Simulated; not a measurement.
# Br4S4Sb4, PBE: a self-consistent calculation at fixed positions

Program: an electronic-structure code (development build), plane waves with its own PAW datasets. The cell matches entry 1521208 of the Crystallography Open Database, at 0.971 times its volume per atom.

## Input

Lengths are in Å, energies in eV and positions fractional. Keys for the starting density, mixing and convergence are left out.

```yaml
crystal:
  lattice:
    - [8.096789, 0.0, 0.0]
    - [0.0, 9.603675, 0.0]
    - [0.0, 0.0, 3.894934]
  atoms:
    - { symbol: Br, position: [0.5132, 0.8232, 0.25] }
    - { symbol: Br, position: [0.4868, 0.1768, 0.75] }
    - { symbol: Br, position: [0.0132, 0.6768, 0.25] }
    - { symbol: Br, position: [0.9868, 0.3232, 0.75] }
    - { symbol: S, position: [0.837, 0.0482, 0.25] }
    - { symbol: S, position: [0.163, 0.9518, 0.75] }
    - { symbol: S, position: [0.337, 0.4518, 0.25] }
    - { symbol: S, position: [0.663, 0.5482, 0.75] }
    - { symbol: Sb, position: [0.1231, 0.1321, 0.25] }
    - { symbol: Sb, position: [0.8769, 0.8679, 0.75] }
    - { symbol: Sb, position: [0.6231, 0.3679, 0.25] }
    - { symbol: Sb, position: [0.3769, 0.6321, 0.75] }
kpoints:
  mp_grid: { grid: [3, 2, 5], shift: [0.0, 0.5, 0.0] }
magnetization:
  spin_polarized: false
scf:
  occupations: { method: fermi_dirac }
  lower_state_search: "off"
hamiltonian:
  pseudopotentials: { kind: paw }
  xc: pbe
basis:
  ecutwfc: 420
```

## Result

- Free energy: -40683.7753 eV per cell, -3390.3146 eV per atom (its zero depends on the PAW datasets)
- Energy extrapolated to zero smearing: -40683.7752 eV per cell
- Valence electrons: 112
- k-points at the start of the run: 6
- Spin: not polarised

Electrons near each atom are the smooth valence density's integral over a sphere (radii in Å: Br 1.40, S 1.32, Sb 1.40). The spheres may overlap, only waves up to 11 Å⁻¹ are summed, and the values aren't ionic charges.

| Atom | Electrons |
|---|---|
| Br 1 | 6.05 |
| Br 2 | 6.05 |
| Br 3 | 6.05 |
| Br 4 | 6.05 |
| S 5 | 5.35 |
| S 6 | 5.35 |
| S 7 | 5.35 |
| S 8 | 5.35 |
| Sb 9 | 12.95 |
| Sb 10 | 12.95 |
| Sb 11 | 12.95 |
| Sb 12 | 12.95 |

Long-wave Fourier components of the smooth valence density, as its integral over the cell times exp(-iG·r), in electrons:

| h k l | d, Å | Re | Im |
|---|---|---|---|
| 1 1 0 | 6.190 | 24.3 | 0.00 |
| 1 -1 0 | 6.190 | 24.3 | 0.00 |
| 0 2 0 | 4.802 | -2.00 | 0.00 |
| 1 2 0 | 4.130 | -23.7 | 0.00 |
| 1 -2 0 | 4.130 | 23.7 | 0.00 |
| 2 0 0 | 4.048 | 11.0 | 0.00 |
| 2 1 0 | 3.731 | -24.2 | 0.00 |
| 2 -1 0 | 3.731 | 24.2 | 0.00 |
| 0 1 1 | 3.609 | -20.0 | 0.00 |
| 0 1 -1 | 3.609 | 20.0 | 0.00 |
| 1 1 1 | 3.297 | -7.46 | 0.00 |
| 1 1 -1 | 3.297 | 7.46 | 0.00 |
| 1 -1 1 | 3.297 | -7.46 | 0.00 |
| 1 -1 -1 | 3.297 | 7.46 | 0.00 |

This state isn't known to be the ground state.
